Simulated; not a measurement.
# Fe2N4C2, HSE06: a self-consistent calculation at fixed positions

Program: an electronic-structure code (development build), plane waves with its own PAW datasets. The cell matches entry 7054164 of the Crystallography Open Database, at 1.018 times its volume per atom.

## Input

Lengths are in Å, energies in eV and positions fractional. Keys for the starting density, mixing and convergence are left out.

```yaml
crystal:
  lattice:
    - [1.644345, 2.848088, 0.0]
    - [-1.644345, 2.848088, 0.0]
    - [0.0, 0.0, 9.457712]
  atoms:
    - { symbol: Fe, position: [0.0, 0.0, 0.5] }
    - { symbol: Fe, position: [0.0, 0.0, 0.0] }
    - { symbol: "N", position: [0.6667, 0.6666, 0.3795] }
    - { symbol: "N", position: [0.3334, 0.3333, 0.8795] }
    - { symbol: "N", position: [0.6667, 0.6666, 0.1205] }
    - { symbol: "N", position: [0.3333, 0.3333, 0.6205] }
    - { symbol: C, position: [0.6667, 0.6666, 0.25] }
    - { symbol: C, position: [0.3334, 0.3333, 0.75] }
kpoints:
  mp_grid: { grid: [5, 5, 1], shift: [0, 0, 0] }
magnetization:
  spin_polarized: false
scf:
  occupations: { method: fermi_dirac, width: 0.0497 }
hamiltonian:
  pseudopotentials: { kind: paw }
  xc: hse06
basis:
  ecutwfc: 420
```

## Result

The hybrid ran on the mesh above. Its free energy and density were then corrected to a 6×6×2 mesh, by adding the change that a PBE run showed between the two meshes.

- Free energy: -10992.1630 eV per cell, -1374.0204 eV per atom (its zero depends on the PAW datasets)
- Valence electrons: 60
- k-points at the start of the run: 13
- Spin: not polarised

Electrons near each atom are the smooth valence density's integral over a sphere (radii in Å: Fe 1.40, N 1.02, C 1.06). The spheres may overlap, only waves up to 11 Å⁻¹ are summed, and the values aren't ionic charges.

| Atom | Electrons |
|---|---|
| Fe 1 | 15.37 |
| Fe 2 | 15.37 |
| N 3 | 5.36 |
| N 4 | 5.36 |
| N 5 | 5.36 |
| N 6 | 5.36 |
| C 7 | 5.22 |
| C 8 | 5.22 |

Long-wave Fourier components of the smooth valence density, as the integral over the cell of the density times exp(-iG·r), in electrons:

| h k l | d, Å | Re | Im |
|---|---|---|---|
| 0 0 2 | 4.729 | 22.4 | 0.00 |
| 0 1 0 | 2.848 | 13.6 | 0.00 |
| 1 0 0 | 2.848 | 13.6 | 0.00 |
| 1 1 0 | 2.848 | 13.6 | 0.00 |
| 0 1 1 | 2.727 | 10.7 | 0.00 |
| 0 1 -1 | 2.727 | -10.7 | 0.00 |
| 1 0 1 | 2.727 | 10.7 | 0.00 |
| 1 0 -1 | 2.727 | -10.7 | 0.00 |
| 1 1 1 | 2.727 | -10.7 | 0.00 |
| 1 1 -1 | 2.727 | 10.8 | 0.00 |
| 0 1 2 | 2.440 | 21.3 | 0.00 |
| 0 1 -2 | 2.440 | 21.3 | 0.00 |
| 1 0 2 | 2.440 | 21.3 | 0.00 |
| 1 0 -2 | 2.440 | 21.3 | 0.00 |

This state isn't known to be the ground state. Spin polarisation was switched off, and a magnetic state may lie much lower.
